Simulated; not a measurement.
# Pt2Cu2As2S3Se, a composed functional: a self-consistent calculation at fixed positions

Program: an electronic-structure code (development build), plane waves with its own PAW datasets. The cell is a crystal's, with a point defect. It was generated, and needn't be a real material.

## Input

Lengths are in Å, energies in eV and positions fractional. Keys for the starting density, mixing and convergence are left out.

```yaml
crystal:
  lattice:
    - [-6.125534, -0.007522, -0.018289]
    - [0.011739, -0.145821, 3.69377]
    - [0.016073, 8.10344, 1.538705]
  atoms:
    - { symbol: Pt, position: [0.751511, 0.886534, 0.359015] }
    - { symbol: Pt, position: [0.257898, 0.228426, 0.644333] }
    - { symbol: Cu, position: [0.768848, 0.619879, 0.911063] }
    - { symbol: Cu, position: [0.240839, 0.478921, 0.065346] }
    - { symbol: As, position: [0.124017, 0.832755, 0.470039] }
    - { symbol: As, position: [0.626273, 0.303648, 0.533514] }
    - { symbol: S, position: [0.329574, 0.61427, 0.820387] }
    - { symbol: S, position: [0.857739, 0.474116, 0.173142] }
    - { symbol: Se, position: [0.35506, 0.936016, 0.221052] }
    - { symbol: S, position: [0.868648, 0.174636, 0.76467] }
kpoints:
  mp_grid: { grid: [3, 5, 3], shift: [0.5, 0.5, 0.5] }
magnetization:
  spin_polarized: false
scf:
  occupations: { method: fermi_dirac }
  lower_state_search: "off"
hamiltonian:
  pseudopotentials: { kind: paw }
  xc:
    exchange: { pbe: { weight: 1.0, kappa: 0.893, mu: 0.2541 } }
    correlation: lda
basis:
  ecutwfc: 420
```

## Result

- Free energy: -56816.9910 eV per cell, -5681.6991 eV per atom (its zero depends on the PAW datasets)
- Energy extrapolated to zero smearing: -56816.9370 eV per cell
- Valence electrons: 138
- k-points at the start of the run: 23
- Spin: not polarised

Electrons near each atom are the smooth valence density's integral over a sphere (radii in Å: Pt 1.40, Cu 1.40, As 1.40, S 1.32, Se 1.40). The spheres may overlap, only waves up to 11 Å⁻¹ are summed, and the values aren't ionic charges.

| Atom | Electrons |
|---|---|
| Pt 1 | 17.19 |
| Pt 2 | 17.32 |
| Cu 3 | 18.66 |
| Cu 4 | 18.90 |
| As 5 | 14.31 |
| As 6 | 14.28 |
| S 7 | 5.69 |
| S 8 | 5.48 |
| Se 9 | 15.16 |
| S 10 | 5.43 |

Long-wave Fourier components of the smooth valence density, as its integral over the cell times exp(-iG·r), in electrons:

| h k l | d, Å | Re | Im |
|---|---|---|---|
| 0 0 1 | 8.158 | -8.11 | -6.45 |
| 1 0 0 | 6.125 | -2.16 | -8.16 |
| 1 0 -1 | 4.905 | 5.53 | -6.54 |
| 1 0 1 | 4.892 | -1.68 | -0.01 |
| 0 0 2 | 4.079 | 13.7 | -1.64 |
| 0 1 0 | 3.656 | -7.33 | 7.04 |
| 0 1 1 | 3.537 | -14.7 | -4.59 |
| 1 0 -2 | 3.400 | 48.1 | -4.33 |
| 1 0 2 | 3.391 | -35.7 | 11.2 |
| 0 1 -1 | 3.166 | -48.1 | 26.3 |
| 1 -1 0 | 3.147 | 7.85 | -11.9 |
| 1 1 0 | 3.132 | -12.4 | 6.79 |
| 1 -1 -1 | 3.072 | -7.43 | 1.07 |
| 2 0 0 | 3.063 | -56.1 | 1.22 |

This state isn't known to be the ground state.
